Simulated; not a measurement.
# B4La2Ni5, a composed functional +U: a self-consistent calculation at fixed positions

Program: an electronic-structure code (development build), plane waves with its own PAW datasets. The cell matches entry 1511757 of the Crystallography Open Database, at 1.028 times its volume per atom.

## Input

Lengths are in Å, energies in eV and positions fractional. Keys for the starting density, mixing and convergence are left out.

```yaml
crystal:
  lattice:
    - [0.0, 5.20553, 0.0]
    - [4.938088, -2.602765, 0.0]
    - [0.988203, 2.602765, -5.598337]
  atoms:
    - { symbol: B, position: [0.381, 0.603, 0.841] }
    - { symbol: B, position: [0.619, 0.397, 0.159] }
    - { symbol: La, position: [0.0772, 0.8031, 0.6487] }
    - { symbol: La, position: [0.9228, 0.1969, 0.3513] }
    - { symbol: Ni, position: [0.4546, 0.2779, 0.8707] }
    - { symbol: Ni, position: [0.0474, 0.7221, 0.1293] }
    - { symbol: Ni, position: [0.5454, 0.7221, 0.1293] }
    - { symbol: Ni, position: [0.9526, 0.2779, 0.8707] }
    - { symbol: Ni, position: [0.5, 0.5, 0.5] }
    - { symbol: B, position: [0.459, 0.057, 0.139] }
    - { symbol: B, position: [0.541, 0.943, 0.861] }
kpoints:
  mp_grid: { grid: [4, 4, 3], shift: [0.5, 0.5, 0.5] }
magnetization:
  spin_polarized: false
scf:
  occupations: { method: fermi_dirac }
  lower_state_search: "off"
hamiltonian:
  pseudopotentials: { kind: paw }
  xc:
    exchange: { pbe: { weight: 1.0, kappa: 1.006, mu: 0.1716 } }
    correlation: { pbe: { weight: 1.0, beta: 0.0713 } }
  hubbard:
    projectors: all-electron-ortho-atomic
    sites: [{ species: Ni, l: d, u_eff: 2.43 }]
basis:
  ecutwfc: 420
```

## Result

- Free energy: -42122.6692 eV per cell, -3829.3336 eV per atom (its zero depends on the PAW datasets)
- Energy extrapolated to zero smearing: -42122.5970 eV per cell
- Valence electrons: 124
- k-points at the start of the run: 24
- Spin: not polarised

Electrons near each atom are the smooth valence density's integral over a sphere (radii in Å: B 1.15, La 1.40, Ni 1.38). The spheres may overlap, only waves up to 11 Å⁻¹ are summed, and the values aren't ionic charges.

| Atom | Electrons |
|---|---|
| B 1 | 3.07 |
| B 2 | 3.07 |
| La 3 | 8.26 |
| La 4 | 8.26 |
| Ni 5 | 18.07 |
| Ni 6 | 18.07 |
| Ni 7 | 18.07 |
| Ni 8 | 18.07 |
| Ni 9 | 17.88 |
| B 10 | 3.21 |
| B 11 | 3.21 |

Eigenvalues of the Hubbard occupation matrices (for one spin):

- Ni 5 3d: 0.83 0.86 0.89 0.91 0.93
- Ni 6 3d: 0.83 0.86 0.89 0.91 0.93
- Ni 7 3d: 0.83 0.86 0.89 0.91 0.93
- Ni 8 3d: 0.83 0.86 0.89 0.91 0.93
- Ni 9 3d: 0.83 0.86 0.90 0.92 0.93

Long-wave Fourier components of the smooth valence density, as its integral over the cell times exp(-iG·r), in electrons:

| h k l | d, Å | Re | Im |
|---|---|---|---|
| 0 0 1 | 5.598 | 25.2 | 0.00 |
| 0 1 0 | 4.863 | -22.0 | 0.00 |
| 1 0 1 | 4.374 | 10.7 | 0.00 |
| 1 -1 0 | 4.374 | 10.7 | 0.00 |
| 1 0 0 | 4.129 | -11.4 | 0.00 |
| 1 -1 1 | 4.129 | -11.4 | 0.00 |
| 0 1 1 | 4.035 | 37.9 | 0.00 |
| 0 1 -1 | 3.391 | -25.0 | 0.00 |
| 1 0 2 | 3.019 | -17.3 | 0.00 |
| 1 -1 -1 | 3.019 | -17.3 | 0.00 |
| 0 0 2 | 2.799 | 6.53 | 0.00 |
| 1 0 -1 | 2.786 | 3.79 | 0.00 |
| 1 -1 2 | 2.786 | 3.80 | 0.00 |
| 1 1 1 | 2.769 | -19.9 | 0.00 |

This state isn't known to be the ground state.
